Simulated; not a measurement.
# Nd2O2, PBE +U: a self-consistent calculation at fixed positions

Program: an electronic-structure code (development build), plane waves with its own PAW datasets. The cell is a known structure type with other elements put in, at an estimated volume. It was generated, and needn't be a real material.

## Input

Lengths are in Å, energies in eV and positions fractional. Keys for the starting density, mixing and convergence are left out.

```yaml
crystal:
  lattice:
    - [2.58812146, 2.58812146, 0.0]
    - [-2.58812146, 2.58812146, 0.0]
    - [0.0, 0.0, 5.17624292]
  atoms:
    - { symbol: Nd, position: [0.0, 0.0, 0.0], spin: 4.0 }
    - { symbol: Nd, position: [0.5, 0.5, 0.5], spin: 4.0 }
    - { symbol: O, position: [0.0, 0.0, 0.5] }
    - { symbol: O, position: [0.5, 0.5, 0.0] }
kpoints:
  mp_grid: { grid: [5, 5, 4], shift: [0.0, 0.0, 0.5] }
magnetization:
  spin_polarized: true
scf:
  occupations: { method: fermi_dirac }
hamiltonian:
  pseudopotentials: { kind: paw }
  xc: pbe
  hubbard:
    projectors: all-electron-ortho-atomic
    sites: [{ species: Nd, l: f, u_eff: 4.2 }]
basis:
  ecutwfc: 420
```

## Result

- Free energy: -15801.5689 eV per cell, -3950.3922 eV per atom (its zero depends on the PAW datasets)
- Energy extrapolated to zero smearing: -15801.5321 eV per cell
- Valence electrons: 40
- k-points at the start of the run: 50 (the crystal's symmetry wasn't imposed)
- Spin: collinear
- Total spin moment of the cell: about 6.9 μB

Electrons near each atom are the smooth valence density's integral over a sphere (radii in Å: Nd 1.40, O 0.95). The spheres may overlap, only waves up to 11 Å⁻¹ are summed, and the values aren't ionic charges. The spin moments are the program's own, from other spheres that don't overlap.

| Atom | Electrons | Spin moment, μB |
|---|---|---|
| Nd 1 | 11.55 | 3.12 |
| Nd 2 | 11.55 | 3.12 |
| O 3 | 5.60 | -0.03 |
| O 4 | 5.60 | -0.03 |

Long-wave Fourier components of the smooth valence density, as its integral over the cell times exp(-iG·r), in electrons:

| h k l | d, Å | Re | Im |
|---|---|---|---|
| 0 1 1 | 2.989 | 4.08 | 0.00 |
| 0 1 -1 | 2.989 | 4.08 | 0.00 |
| 1 0 1 | 2.989 | 4.08 | 0.00 |
| 1 0 -1 | 2.989 | 4.08 | 0.00 |
| 0 0 2 | 2.588 | 18.7 | 0.00 |
| 1 1 0 | 2.588 | 18.7 | 0.00 |
| 1 -1 0 | 2.588 | 18.7 | 0.00 |
| 0 2 0 | 1.830 | 10.1 | 0.00 |
| 1 1 2 | 1.830 | 10.1 | 0.00 |
| 1 1 -2 | 1.830 | 10.1 | 0.00 |
| 1 -1 2 | 1.830 | 10.1 | 0.00 |
| 1 -1 -2 | 1.830 | 10.1 | 0.00 |
| 2 0 0 | 1.830 | 10.1 | 0.00 |
| 0 1 3 | 1.561 | -1.24 | 0.00 |

This state isn't known to be the ground state. An open f shell has many self-consistent states, and a run often ends in a higher one.
